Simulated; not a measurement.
# Eu3NaF, a composed functional: a self-consistent calculation at fixed positions

Program: an electronic-structure code (development build), plane waves with its own PAW datasets. The cell is a known structure type with other elements put in, then strained and with its atoms displaced. It was generated, and needn't be a real material.

## Input

Lengths are in Å, energies in eV and positions fractional. Keys for the starting density, mixing and convergence are left out.

```yaml
crystal:
  lattice:
    - [5.027357, 0.200195, -0.043053]
    - [0.200195, 5.064071, -0.075253]
    - [-0.043053, -0.075253, 4.952551]
  atoms:
    - { symbol: Eu, position: [0.507292, 0.021318, 0.02301] }
    - { symbol: Eu, position: [0.982759, 0.48728, 0.016773] }
    - { symbol: Eu, position: [0.015314, 0.987809, 0.482983] }
    - { symbol: Na, position: [0.500053, 0.489391, 0.521609] }
    - { symbol: F, position: [0.013324, 0.999983, 0.983659] }
kpoints:
  mp_grid: { grid: [4, 4, 4], shift: [0.0, 0.5, 0.0] }
magnetization:
  spin_polarized: false
scf:
  occupations: { method: fermi_dirac, width: 0.0761 }
  lower_state_search: standard
hamiltonian:
  pseudopotentials: { kind: paw }
  xc: { exchange: r2scan, correlation: pbe }
basis:
  ecutwfc: 500
```

## Result

- Free energy: -28613.9609 eV per cell, -5722.7922 eV per atom (its zero depends on the PAW datasets)
- Energy extrapolated to zero smearing: -28613.8323 eV per cell
- Valence electrons: 67
- k-points at the start of the run: 32
- Spin: not polarised

Electrons near each atom are the smooth valence density's integral over a sphere (radii in Å: Eu 1.40, Na 1.40, F 0.96). The spheres may overlap, only waves up to 11 Å⁻¹ are summed, and the values aren't ionic charges.

| Atom | Electrons |
|---|---|
| Eu 1 | 14.81 |
| Eu 2 | 14.80 |
| Eu 3 | 14.81 |
| Na 4 | 8.43 |
| F 5 | 6.78 |

Long-wave Fourier components of the smooth valence density, as its integral over the cell times exp(-iG·r), in electrons:

| h k l | d, Å | Re | Im |
|---|---|---|---|
| 0 1 0 | 5.051 | 11.6 | -2.40 |
| 1 0 0 | 5.015 | 11.5 | 0.27 |
| 0 0 1 | 4.950 | 11.4 | -3.09 |
| 1 1 0 | 3.708 | 1.97 | -0.34 |
| 0 1 -1 | 3.588 | 1.81 | -0.73 |
| 1 0 -1 | 3.551 | 1.71 | 3.31 |
| 1 0 1 | 3.496 | 2.06 | 1.05 |
| 0 1 1 | 3.485 | 1.67 | -4.53 |
| 1 -1 0 | 3.426 | 1.94 | -3.94 |
| 1 1 -1 | 3.015 | -29.5 | -3.56 |
| 1 1 1 | 2.922 | -28.7 | 1.91 |
| 1 -1 1 | 2.829 | -28.3 | 3.21 |
| 1 -1 -1 | 2.805 | -27.6 | -2.15 |
| 0 2 0 | 2.525 | 34.8 | 1.19 |

This state isn't known to be the ground state.
